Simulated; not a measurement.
# Cu2Si2Pr, r2SCAN: a self-consistent calculation at fixed positions

Program: an electronic-structure code (development build), plane waves with its own PAW datasets. The cell is a known structure type with other elements put in, at an estimated volume. It was generated, and needn't be a real material.

## Input

Lengths are in Å, energies in eV and positions fractional. Keys for the starting density, mixing and convergence are left out.

```yaml
crystal:
  lattice:
    - [0.0, 3.89472, 0.0]
    - [3.89472, 0.0, 0.0]
    - [1.94736, 1.94736, -4.961746]
  atoms:
    - { symbol: Cu, position: [0.75, 0.25, 0.5] }
    - { symbol: Cu, position: [0.25, 0.75, 0.5] }
    - { symbol: Si, position: [0.368, 0.368, 0.264] }
    - { symbol: Si, position: [0.632, 0.632, 0.736] }
    - { symbol: Pr, position: [0.0, 0.0, 0.0] }
kpoints:
  mp_grid: { grid: [5, 5, 4], shift: [0.5, 0.5, 0.5] }
magnetization:
  spin_polarized: false
scf:
  occupations: { method: fermi_dirac }
  lower_state_search: standard
hamiltonian:
  pseudopotentials: { kind: paw }
  xc: r2scan
basis:
  ecutwfc: 500
```

## Result

- Free energy: -21490.6545 eV per cell, -4298.1309 eV per atom (its zero depends on the PAW datasets)
- Energy extrapolated to zero smearing: -21490.5018 eV per cell
- Valence electrons: 59
- k-points at the start of the run: 30
- Spin: not polarised

Electrons near each atom are the smooth valence density's integral over a sphere (radii in Å: Cu 1.40, Si 1.40, Pr 1.40). The spheres may overlap, only waves up to 11 Å⁻¹ are summed, and the values aren't ionic charges.

| Atom | Electrons |
|---|---|
| Cu 1 | 19.21 |
| Cu 2 | 19.21 |
| Si 3 | 3.79 |
| Si 4 | 3.79 |
| Pr 5 | 10.50 |

Long-wave Fourier components of the smooth valence density, as its integral over the cell times exp(-iG·r), in electrons:

| h k l | d, Å | Re | Im |
|---|---|---|---|
| 0 0 1 | 4.962 | -25.4 | 0.00 |
| 0 1 0 | 3.626 | 4.75 | 0.00 |
| 0 1 1 | 3.626 | 4.75 | 0.00 |
| 1 0 0 | 3.626 | 4.75 | 0.00 |
| 1 0 1 | 3.626 | 4.75 | 0.00 |
| 1 1 1 | 2.754 | -21.6 | 0.00 |
| 1 -1 0 | 2.754 | -21.6 | 0.00 |
| 0 1 2 | 2.521 | 5.05 | 0.00 |
| 0 1 -1 | 2.521 | 5.05 | 0.00 |
| 1 0 2 | 2.521 | 5.05 | 0.00 |
| 1 0 -1 | 2.521 | 5.05 | 0.00 |
| 0 0 2 | 2.481 | 29.2 | 0.00 |
| 1 1 0 | 2.408 | 29.6 | 0.00 |
| 1 1 2 | 2.408 | 29.5 | 0.00 |

This state isn't known to be the ground state.
